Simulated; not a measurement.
# KCd4P3, PBEsol: a self-consistent calculation at fixed positions

Program: an electronic-structure code (development build), plane waves with its own PAW datasets. The cell is strained, with displaced atoms. It was generated, and needn't be a real material.

## Input

Lengths are in Å, energies in eV and positions fractional. Keys for the starting density, mixing and convergence are left out.

```yaml
crystal:
  lattice:
    - [4.245671, 0.032929, 0.038437]
    - [-2.094318, 4.035676, -0.001043]
    - [-2.009201, 1.391104, 11.544014]
  atoms:
    - { symbol: K, position: [0.473296, 0.426748, 0.506887] }
    - { symbol: Cd, position: [0.084862, 0.83885, 0.268133] }
    - { symbol: Cd, position: [0.866491, 0.060575, 0.713864] }
    - { symbol: Cd, position: [0.219818, 0.689935, 0.899407] }
    - { symbol: Cd, position: [0.700668, 0.274847, 0.103736] }
    - { symbol: P, position: [0.247737, 0.812709, 0.667979] }
    - { symbol: P, position: [0.720568, 0.22529, 0.287497] }
    - { symbol: P, position: [0.964612, 0.914815, 0.037235] }
kpoints:
  mp_grid: { grid: [5, 5, 2], shift: [0.0, 0.5, 0.0] }
magnetization:
  spin_polarized: false
scf:
  occupations: { method: gaussian, width: 0.2543 }
  lower_state_search: "off"
hamiltonian:
  pseudopotentials: { kind: paw }
  xc: pbesol
basis:
  ecutwfc: 420
```

## Result

- Free energy: -36471.6009 eV per cell, -4558.9501 eV per atom (its zero depends on the PAW datasets)
- Energy extrapolated to zero smearing: -36471.5954 eV per cell
- Valence electrons: 104
- k-points at the start of the run: 26
- Spin: not polarised

Electrons near each atom are the smooth valence density's integral over a sphere (radii in Å: K 1.40, Cd 1.40, P 1.39). The spheres may overlap, only waves up to 11 Å⁻¹ are summed, and the values aren't ionic charges.

| Atom | Electrons |
|---|---|
| K 1 | 7.87 |
| Cd 2 | 18.85 |
| Cd 3 | 18.83 |
| Cd 4 | 18.62 |
| Cd 5 | 19.06 |
| P 6 | 4.51 |
| P 7 | 4.86 |
| P 8 | 4.39 |

Long-wave Fourier components of the smooth valence density, as its integral over the cell times exp(-iG·r), in electrons:

| h k l | d, Å | Re | Im |
|---|---|---|---|
| 0 0 1 | 11.555 | 17.1 | -1.92 |
| 0 0 2 | 5.778 | -17.8 | -7.87 |
| 0 1 0 | 4.020 | 13.2 | 5.06 |
| 0 1 1 | 3.953 | -7.26 | 6.48 |
| 0 0 3 | 3.852 | 4.92 | 3.96 |
| 1 0 0 | 3.769 | 17.8 | 2.67 |
| 1 -1 -1 | 3.712 | 8.53 | -7.40 |
| 1 0 -1 | 3.680 | -0.65 | -1.01 |
| 1 -1 0 | 3.663 | -19.5 | -8.50 |
| 0 1 -1 | 3.658 | -0.25 | -0.96 |
| 0 1 2 | 3.512 | -55.2 | -15.7 |
| 1 0 1 | 3.493 | 6.51 | 0.97 |
| 1 -1 -2 | 3.418 | -1.27 | 3.16 |
| 1 -1 1 | 3.306 | -56.4 | 1.03 |

This state isn't known to be the ground state.
